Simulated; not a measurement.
# Ba2Cu3Br2O4, PBE +U: a self-consistent calculation at fixed positions

Program: an electronic-structure code (development build), plane waves with its own PAW datasets. The cell matches entry 2002310 of the Crystallography Open Database, at 0.984 times its volume per atom.

## Input

Lengths are in Å, energies in eV and positions fractional. Keys for the starting density, mixing and convergence are left out.

```yaml
crystal:
  lattice:
    - [-2.75545364, 2.75545364, 7.24127248]
    - [2.75545364, -2.75545364, 7.24127248]
    - [2.75545364, 2.75545364, -7.24127248]
  atoms:
    - { symbol: Ba, position: [0.365, 0.365, 0.0], spin: 0.0 }
    - { symbol: Ba, position: [0.635, 0.635, 0.0], spin: 0.0 }
    - { symbol: Cu, position: [0.5, 0.0, 0.5], spin: 1.0 }
    - { symbol: Cu, position: [0.0, 0.5, 0.5], spin: -1.0 }
    - { symbol: Cu, position: [0.0, 0.0, 0.0], spin: 1.0 }
    - { symbol: Br, position: [0.75, 0.25, 0.5], spin: 0.0 }
    - { symbol: Br, position: [0.25, 0.75, 0.5], spin: 0.0 }
    - { symbol: O, position: [0.25, 0.25, 0.5], spin: 0.0 }
    - { symbol: O, position: [0.25, 0.75, 0.0], spin: 0.0 }
    - { symbol: O, position: [0.75, 0.75, 0.5], spin: 0.0 }
    - { symbol: O, position: [0.75, 0.25, 0.0], spin: 0.0 }
kpoints:
  mp_grid: { grid: [4, 4, 5], shift: [0.0, 0.0, 0.0] }
magnetization:
  spin_polarized: true
scf:
  occupations: { method: fermi_dirac }
hamiltonian:
  pseudopotentials: { kind: paw }
  xc: pbe
  hubbard:
    projectors: all-electron-ortho-atomic
    sites: [{ species: Cu, l: d, u: 5.9, j: 0.56 }]
basis:
  ecutwfc: 420
```

## Result

- Free energy: -39613.6017 eV per cell, -3601.2365 eV per atom (its zero depends on the PAW datasets)
- Energy extrapolated to zero smearing: -39613.5913 eV per cell
- Valence electrons: 115
- k-points at the start of the run: 42
- Spin: collinear
- Total spin moment of the cell: about 1.0 μB

Electrons near each atom are the smooth valence density's integral over a sphere (radii in Å: Ba 1.40, Cu 1.40, Br 1.40, O 0.95). The spheres may overlap, only waves up to 11 Å⁻¹ are summed, and the values aren't ionic charges. The spin moments are the program's own, from other spheres that don't overlap.

| Atom | Electrons | Spin moment, μB |
|---|---|---|
| Ba 1 | 7.39 | 0.01 |
| Ba 2 | 7.39 | 0.01 |
| Cu 3 | 19.07 | 0.51 |
| Cu 4 | 19.07 | -0.51 |
| Cu 5 | 19.11 | 0.61 |
| Br 6 | 6.17 | 0.00 |
| Br 7 | 6.17 | 0.00 |
| O 8 | 5.67 | 0.08 |
| O 9 | 5.67 | 0.08 |
| O 10 | 5.67 | 0.08 |
| O 11 | 5.67 | 0.08 |

Long-wave Fourier components of the smooth valence density, as its integral over the cell times exp(-iG·r), in electrons:

| h k l | d, Å | Re | Im |
|---|---|---|---|
| 1 1 -1 | 7.241 | 62.8 | 0.00 |
| 0 1 0 | 5.151 | 8.30 | 0.00 |
| 0 1 -1 | 5.151 | 8.30 | 0.00 |
| 1 0 0 | 5.151 | 8.30 | 0.00 |
| 1 0 -1 | 5.151 | 8.30 | 0.00 |
| 0 0 1 | 3.897 | -14.2 | 0.00 |
| 1 -1 0 | 3.897 | -14.2 | 0.00 |
| 1 2 -2 | 3.631 | 23.2 | 0.00 |
| 1 2 -1 | 3.631 | 23.2 | 0.00 |
| 2 1 -2 | 3.631 | 23.2 | 0.00 |
| 2 1 -1 | 3.631 | 23.2 | 0.00 |
| 2 2 -2 | 3.621 | 65.3 | 0.00 |
| 0 2 -1 | 3.432 | -9.04 | 0.00 |
| 1 1 0 | 3.432 | -9.04 | 0.00 |

This state isn't known to be the ground state.
